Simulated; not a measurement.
# Sm2I2, RPBE: a self-consistent calculation at fixed positions

Program: an electronic-structure code (development build), plane waves with its own PAW datasets. The cell is a known structure type with other elements put in, at an estimated volume. It was generated, and needn't be a real material.

## Input

Lengths are in Å, energies in eV and positions fractional. Keys for the starting density, mixing and convergence are left out.

```yaml
crystal:
  lattice:
    - [4.44813934, 0.0, 0.0]
    - [-2.22407017, 3.85220777, 0.0]
    - [0.0, 0.0, 7.21646065]
  atoms:
    - { symbol: Sm, position: [0.33333, 0.66667, 0.0], spin: 5, spin_axis: [-0.22043, 0.79419, -0.56628] }
    - { symbol: Sm, position: [0.66666, 0.33333, 0.5], spin: 5, spin_axis: [0.66531, 0.69859, -0.26331] }
    - { symbol: I, position: [0.33333, 0.66667, 0.3771] }
    - { symbol: I, position: [0.66666, 0.33333, 0.8771] }
kpoints:
  mp_grid: { grid: [5, 5, 3], shift: [0.0, 0.0, 0.0] }
magnetization:
  noncollinear: true
  spin_orbit: false
scf:
  occupations: { method: fermi_dirac }
hamiltonian:
  pseudopotentials: { kind: paw }
  xc: rpbe
basis:
  ecutwfc: 420
```

## Result

- Free energy: -31553.3943 eV per cell, -7888.3486 eV per atom (its zero depends on the PAW datasets)
- Energy extrapolated to zero smearing: -31553.2197 eV per cell
- Valence electrons: 66
- k-points at the start of the run: 10
- Spin: spinor wavefunctions
- Total spin moment of the cell: about (3.5, 11.6, -6.5) μB

Electrons near each atom are the smooth valence density's integral over a sphere (radii in Å: Sm 1.40, I 1.40). The spheres may overlap, only waves up to 11 Å⁻¹ are summed, and the values aren't ionic charges. The spin moments are the program's own, under a smooth weight round each atom that overlaps its neighbours', so an atom can show some of a neighbour's spin and they needn't add up to the total.

| Atom | Electrons | Spin moment (x, y, z), μB |
|---|---|---|
| Sm 1 | 14.21 | 1.41, 4.71, -2.62 |
| Sm 2 | 14.21 | 1.40, 4.72, -2.62 |
| I 3 | 15.49 | 0.02, 0.07, -0.04 |
| I 4 | 15.49 | 0.02, 0.07, -0.04 |

Long-wave Fourier components of the smooth valence density, as its integral over the cell times exp(-iG·r), in electrons:

| h k l | d, Å | Re | Im |
|---|---|---|---|
| 0 1 0 | 3.852 | -22.9 | 0.00 |
| 1 -1 0 | 3.852 | -22.9 | 0.00 |
| 1 0 0 | 3.852 | -22.9 | 0.00 |
| 0 0 2 | 3.608 | 21.3 | 23.3 |
| 0 1 1 | 3.398 | 13.5 | 3.18 |
| 0 1 -1 | 3.398 | -13.5 | 3.18 |
| 1 -1 1 | 3.398 | 13.5 | 3.18 |
| 1 -1 -1 | 3.398 | -13.5 | 3.18 |
| 1 0 1 | 3.398 | -13.5 | -3.18 |
| 1 0 -1 | 3.398 | 13.5 | -3.18 |
| 0 1 2 | 2.633 | -7.97 | -8.99 |
| 0 1 -2 | 2.633 | -7.97 | 8.99 |
| 1 0 2 | 2.633 | -7.97 | -8.99 |
| 1 0 -2 | 2.633 | -7.97 | 8.99 |

This state isn't known to be the ground state. An open f shell has many self-consistent states, and a run often ends in a higher one.
